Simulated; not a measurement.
# Ca4Au2Ge6, r2SCAN with spin-orbit coupling: a self-consistent calculation at fixed positions

Program: an electronic-structure code (development build), plane waves with its own PAW datasets. The cell is a known structure type with other elements put in, at an estimated volume. It was generated, and needn't be a real material.

## Input

Lengths are in Å, energies in eV and positions fractional. Keys for the starting density, mixing and convergence are left out.

```yaml
crystal:
  lattice:
    - [4.348009, 7.530967, 0.0]
    - [-4.348009, 7.530967, 0.0]
    - [0.0, 0.0, 4.292866]
  atoms:
    - { symbol: Ca, position: [0.0, 0.0, 0.5] }
    - { symbol: Ca, position: [0.5, 0.0, 0.0] }
    - { symbol: Ca, position: [0.0, 0.5, 0.0] }
    - { symbol: Ca, position: [0.5, 0.5, 0.0] }
    - { symbol: Au, position: [0.3333, 0.3334, 0.0] }
    - { symbol: Au, position: [0.6666, 0.6667, 0.0] }
    - { symbol: Ge, position: [0.1662, 0.1662, 0.0] }
    - { symbol: Ge, position: [0.8338, 0.3324, 0.0] }
    - { symbol: Ge, position: [0.6676, 0.1662, 0.0] }
    - { symbol: Ge, position: [0.8338, 0.8338, 0.0] }
    - { symbol: Ge, position: [0.1662, 0.6676, 0.0] }
    - { symbol: Ge, position: [0.3324, 0.8338, 0.0] }
kpoints:
  mp_grid: { grid: [3, 3, 4], shift: [0.0, 0.0, 0.0] }
magnetization:
  noncollinear: true
  spin_orbit: true
scf:
  occupations: { method: methfessel_paxton, width: 0.059 }
hamiltonian:
  pseudopotentials: { kind: paw_fr }
  xc: r2scan
basis:
  ecutwfc: 500
```

## Result

- Free energy: -59356.5463 eV per cell, -4946.3789 eV per atom (its zero depends on the PAW datasets)
- Energy extrapolated to zero smearing: -59356.5469 eV per cell
- Valence electrons: 162
- k-points at the start of the run: 12
- Spin: spinor wavefunctions, with every site's spin moment under 0.01 μB

Electrons near each atom are the smooth valence density's integral over a sphere (radii in Å: Ca 1.40, Au 1.40, Ge 1.40). The spheres may overlap, only waves up to 11 Å⁻¹ are summed, and the values aren't ionic charges.

| Atom | Electrons |
|---|---|
| Ca 1 | 8.32 |
| Ca 2 | 9.23 |
| Ca 3 | 9.23 |
| Ca 4 | 9.23 |
| Au 5 | 18.31 |
| Au 6 | 18.31 |
| Ge 7 | 13.26 |
| Ge 8 | 13.26 |
| Ge 9 | 13.26 |
| Ge 10 | 13.26 |
| Ge 11 | 13.26 |
| Ge 12 | 13.26 |

Long-wave Fourier components of the smooth valence density, as its integral over the cell times exp(-iG·r), in electrons:

| h k l | d, Å | Re | Im |
|---|---|---|---|
| 0 1 0 | 7.531 | -4.26 | 0.01 |
| 1 0 0 | 7.531 | -4.26 | -0.01 |
| 1 1 0 | 7.531 | -4.24 | 0.00 |
| 1 -1 0 | 4.348 | 6.80 | 0.02 |
| 1 2 0 | 4.348 | 6.80 | -0.01 |
| 2 1 0 | 4.348 | 6.80 | 0.01 |
| 0 0 1 | 4.293 | 113 | 0.00 |
| 0 2 0 | 3.765 | -20.4 | 0.01 |
| 2 0 0 | 3.765 | -20.4 | -0.01 |
| 2 2 0 | 3.765 | -20.4 | 0.00 |
| 0 1 1 | 3.729 | -16.0 | 0.00 |
| 0 1 -1 | 3.729 | -16.0 | 0.00 |
| 1 0 1 | 3.729 | -16.0 | 0.00 |
| 1 0 -1 | 3.729 | -16.0 | 0.00 |

This state isn't known to be the ground state.
